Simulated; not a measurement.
# Cl11Mo4Br, a composed functional: a self-consistent calculation at fixed positions

Program: an electronic-structure code (development build), plane waves with its own PAW datasets. The cell is a crystal's, with a point defect. It was generated, and needn't be a real material.

## Input

Lengths are in Å, energies in eV and positions fractional. Keys for the starting density, mixing and convergence are left out.

```yaml
crystal:
  lattice:
    - [2.843008, 4.751877, -0.006644]
    - [3.235277, -4.996295, 0.02411]
    - [0.172542, 0.028999, -11.966134]
  atoms:
    - { symbol: Cl, position: [0.021903, 0.676321, 0.611834] }
    - { symbol: Cl, position: [0.355147, 0.029083, 0.881554] }
    - { symbol: Cl, position: [0.955034, 0.312399, 0.38658] }
    - { symbol: Cl, position: [0.649466, 0.006683, 0.12007] }
    - { symbol: Mo, position: [0.011231, 0.949633, 0.769646] }
    - { symbol: Mo, position: [0.94131, 0.036501, 0.24907] }
    - { symbol: Cl, position: [0.690189, 0.025698, 0.650746] }
    - { symbol: Cl, position: [0.973587, 0.306693, 0.854134] }
    - { symbol: Cl, position: [0.319871, 0.965359, 0.364829] }
    - { symbol: Cl, position: [0.029944, 0.7121, 0.146806] }
    - { symbol: Mo, position: [0.328709, 0.680019, 0.752939] }
    - { symbol: Mo, position: [0.714726, 0.306326, 0.241665] }
    - { symbol: Cl, position: [0.384744, 0.356954, 0.641119] }
    - { symbol: Cl, position: [0.622729, 0.63973, 0.868581] }
    - { symbol: Cl, position: [0.677292, 0.654983, 0.363694] }
    - { symbol: Br, position: [0.377575, 0.341835, 0.147253] }
kpoints:
  mp_grid: { grid: [4, 4, 2], shift: [0.5, 0.5, 0.5] }
magnetization:
  spin_polarized: false
scf:
  occupations: { method: fermi_dirac }
  lower_state_search: "off"
hamiltonian:
  pseudopotentials: { kind: paw }
  xc: { exchange: rpw86, correlation: pbe }
basis:
  ecutwfc: 420
```

## Result

- Free energy: -34860.0891 eV per cell, -2178.7556 eV per atom (its zero depends on the PAW datasets)
- Energy extrapolated to zero smearing: -34859.9733 eV per cell
- Valence electrons: 140
- k-points at the start of the run: 16
- Spin: not polarised

Electrons near each atom are the smooth valence density's integral over a sphere (radii in Å: Cl 1.28, Mo 1.40, Br 1.40). The spheres may overlap, only waves up to 11 Å⁻¹ are summed, and the values aren't ionic charges.

| Atom | Electrons |
|---|---|
| Cl 1 | 6.25 |
| Cl 2 | 6.36 |
| Cl 3 | 6.43 |
| Cl 4 | 6.50 |
| Mo 5 | 12.62 |
| Mo 6 | 12.91 |
| Cl 7 | 6.27 |
| Cl 8 | 6.28 |
| Cl 9 | 6.19 |
| Cl 10 | 6.26 |
| Mo 11 | 12.66 |
| Mo 12 | 13.17 |
| Cl 13 | 6.21 |
| Cl 14 | 6.39 |
| Cl 15 | 6.24 |
| Br 16 | 6.35 |

Long-wave Fourier components of the smooth valence density, as its integral over the cell times exp(-iG·r), in electrons:

| h k l | d, Å | Re | Im |
|---|---|---|---|
| 0 0 1 | 11.966 | 1.89 | -0.03 |
| 0 0 2 | 5.983 | -53.5 | 2.76 |
| 0 1 0 | 5.341 | 14.0 | -0.17 |
| 1 0 0 | 4.969 | 9.89 | 6.55 |
| 0 1 1 | 4.891 | -17.7 | -3.24 |
| 0 1 -1 | 4.864 | 25.2 | 1.41 |
| 1 -1 0 | 4.862 | 1.05 | 1.84 |
| 1 0 1 | 4.610 | 20.2 | -3.64 |
| 1 0 -1 | 4.568 | -25.6 | 2.84 |
| 1 -1 1 | 4.514 | -6.29 | 4.32 |
| 1 -1 -1 | 4.495 | 9.54 | -4.41 |
| 0 1 2 | 3.999 | -10.8 | 2.24 |
| 0 0 3 | 3.989 | -6.44 | 0.74 |
| 0 1 -2 | 3.970 | -9.71 | -1.19 |

This state isn't known to be the ground state.
